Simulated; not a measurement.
# Ni7PtZr2Zn2, LDA: a self-consistent calculation at fixed positions

Program: an electronic-structure code (development build), plane waves with its own PAW datasets. The cell is a crystal's, with a point defect. It was generated, and needn't be a real material.

## Input

Lengths are in Å, energies in eV and positions fractional. Keys for the starting density, mixing and convergence are left out.

```yaml
crystal:
  lattice:
    - [-6.748495, 3.388601, 3.369712]
    - [3.366235, -0.000914, 3.354602]
    - [3.35932, 3.352744, 0.006002]
  atoms:
    - { symbol: Ni, position: [0.325751, 0.907602, 0.935023] }
    - { symbol: Ni, position: [0.782029, 0.439968, 0.436927] }
    - { symbol: Ni, position: [0.076274, 0.684647, 0.735198] }
    - { symbol: Pt, position: [0.564458, 0.182719, 0.226909] }
    - { symbol: Ni, position: [0.331182, 0.973047, 0.453907] }
    - { symbol: Ni, position: [0.813409, 0.454042, 0.94227] }
    - { symbol: Ni, position: [0.335779, 0.508139, 0.895968] }
    - { symbol: Ni, position: [0.83244, 0.9763, 0.449119] }
    - { symbol: Zr, position: [0.03223, 0.955033, 0.042872] }
    - { symbol: Zr, position: [0.482982, 0.499529, 0.462889] }
    - { symbol: Zn, position: [0.134848, 0.379736, 0.372882] }
    - { symbol: Zn, position: [0.636473, 0.854481, 0.918755] }
kpoints:
  mp_grid: { grid: [3, 5, 5], shift: [0.0, 0.0, 0.5] }
magnetization:
  spin_polarized: false
scf:
  occupations: { method: fermi_dirac }
  lower_state_search: "off"
hamiltonian:
  pseudopotentials: { kind: paw }
  xc: lda
basis:
  ecutwfc: 420
```

## Result

- Free energy: -67308.8387 eV per cell, -5609.0699 eV per atom (its zero depends on the PAW datasets)
- Energy extrapolated to zero smearing: -67308.7122 eV per cell
- Valence electrons: 192
- k-points at the start of the run: 38
- Spin: not polarised

Electrons near each atom are the smooth valence density's integral over a sphere (radii in Å: Ni 1.38, Pt 1.40, Zr 1.40, Zn 1.40). The spheres may overlap, only waves up to 11 Å⁻¹ are summed, and the values aren't ionic charges.

| Atom | Electrons |
|---|---|
| Ni 1 | 18.62 |
| Ni 2 | 18.36 |
| Ni 3 | 18.10 |
| Pt 4 | 17.72 |
| Ni 5 | 18.63 |
| Ni 6 | 18.01 |
| Ni 7 | 18.55 |
| Ni 8 | 17.99 |
| Zr 9 | 10.11 |
| Zr 10 | 10.45 |
| Zn 11 | 11.49 |
| Zn 12 | 11.52 |

Long-wave Fourier components of the smooth valence density, as its integral over the cell times exp(-iG·r), in electrons:

| h k l | d, Å | Re | Im |
|---|---|---|---|
| 1 0 0 | 7.796 | -6.55 | -1.99 |
| 1 -1 -1 | 4.055 | -4.00 | 7.70 |
| 0 1 0 | 4.045 | -3.27 | 9.03 |
| 0 0 1 | 4.044 | -0.71 | 1.48 |
| 2 0 0 | 3.898 | -26.3 | 26.1 |
| 1 -1 0 | 3.881 | -28.9 | -20.7 |
| 0 1 1 | 3.880 | -40.2 | -1.51 |
| 1 0 -1 | 3.871 | -25.3 | -21.8 |
| 2 -1 -1 | 3.369 | -6.83 | -6.47 |
| 1 0 1 | 3.362 | 7.65 | -0.84 |
| 1 1 0 | 3.357 | 7.02 | -3.02 |
| 2 -1 0 | 3.093 | 7.37 | 2.70 |
| 1 1 1 | 3.087 | -1.45 | -0.80 |
| 2 0 -1 | 3.083 | 8.57 | 0.32 |

This state isn't known to be the ground state.
